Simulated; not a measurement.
# MoH6RuSr2, r2SCAN: a self-consistent calculation at fixed positions

Program: an electronic-structure code (development build), plane waves with its own PAW datasets. The cell is a known structure type with other elements put in, at an estimated volume. It was generated, and needn't be a real material.

## Input

Lengths are in Å, energies in eV and positions fractional. Keys for the starting density, mixing and convergence are left out.

```yaml
crystal:
  lattice:
    - [0.0, 3.965347, 3.965347]
    - [3.965347, 0.0, 3.965347]
    - [3.965347, 3.965347, 0.0]
  atoms:
    - { symbol: Mo, position: [0.0, 0.0, 0.0] }
    - { symbol: H, position: [0.75, 0.25, 0.25] }
    - { symbol: H, position: [0.25, 0.75, 0.25] }
    - { symbol: H, position: [0.25, 0.75, 0.75] }
    - { symbol: H, position: [0.75, 0.25, 0.75] }
    - { symbol: H, position: [0.25, 0.25, 0.75] }
    - { symbol: H, position: [0.75, 0.75, 0.25] }
    - { symbol: Ru, position: [0.5, 0.5, 0.5] }
    - { symbol: Sr, position: [0.25, 0.25, 0.25] }
    - { symbol: Sr, position: [0.75, 0.75, 0.75] }
kpoints:
  mp_grid: { grid: [4, 4, 4], shift: [0.0, 0.0, 0.0] }
magnetization:
  spin_polarized: false
scf:
  occupations: { method: fermi_dirac }
  lower_state_search: "off"
hamiltonian:
  pseudopotentials: { kind: paw }
  xc: r2scan
total_charge: 1
basis:
  ecutwfc: 500
```

## Result

- Free energy: -18075.4386 eV per cell, -1807.5439 eV per atom (its zero depends on the PAW datasets)
- Energy extrapolated to zero smearing: -18075.2669 eV per cell
- Valence electrons: 55
- k-points at the start of the run: 8
- Spin: not polarised

Electrons near each atom are the smooth valence density's integral over a sphere (radii in Å: Mo 1.40, H 0.66, Ru 1.40, Sr 1.40). The spheres may overlap, only waves up to 11 Å⁻¹ are summed, and the values aren't ionic charges.

| Atom | Electrons |
|---|---|
| Mo 1 | 12.47 |
| H 2 | 0.65 |
| H 3 | 0.65 |
| H 4 | 0.65 |
| H 5 | 0.65 |
| H 6 | 0.65 |
| H 7 | 0.65 |
| Ru 8 | 14.80 |
| Sr 9 | 7.97 |
| Sr 10 | 7.97 |

Long-wave Fourier components of the smooth valence density, as its integral over the cell times exp(-iG·r), in electrons:

| h k l | d, Å | Re | Im |
|---|---|---|---|
| 0 1 0 | 4.579 | -2.06 | 0.00 |
| 1 0 0 | 4.579 | -2.06 | 0.00 |
| 0 0 1 | 4.579 | -2.06 | 0.00 |
| 1 1 1 | 4.579 | -2.06 | 0.00 |
| 1 1 0 | 3.965 | 11.0 | 0.00 |
| 0 1 1 | 3.965 | 11.0 | 0.00 |
| 1 0 1 | 3.965 | 11.0 | 0.00 |
| 1 -1 0 | 2.804 | 23.3 | 0.00 |
| 1 2 1 | 2.804 | 23.3 | 0.00 |
| 2 1 1 | 2.804 | 23.3 | 0.00 |
| 0 1 -1 | 2.804 | 23.3 | 0.00 |
| 1 0 -1 | 2.804 | 23.3 | 0.00 |
| 1 1 2 | 2.804 | 23.3 | 0.00 |
| 0 2 1 | 2.391 | -1.65 | 0.00 |

This state isn't known to be the ground state.
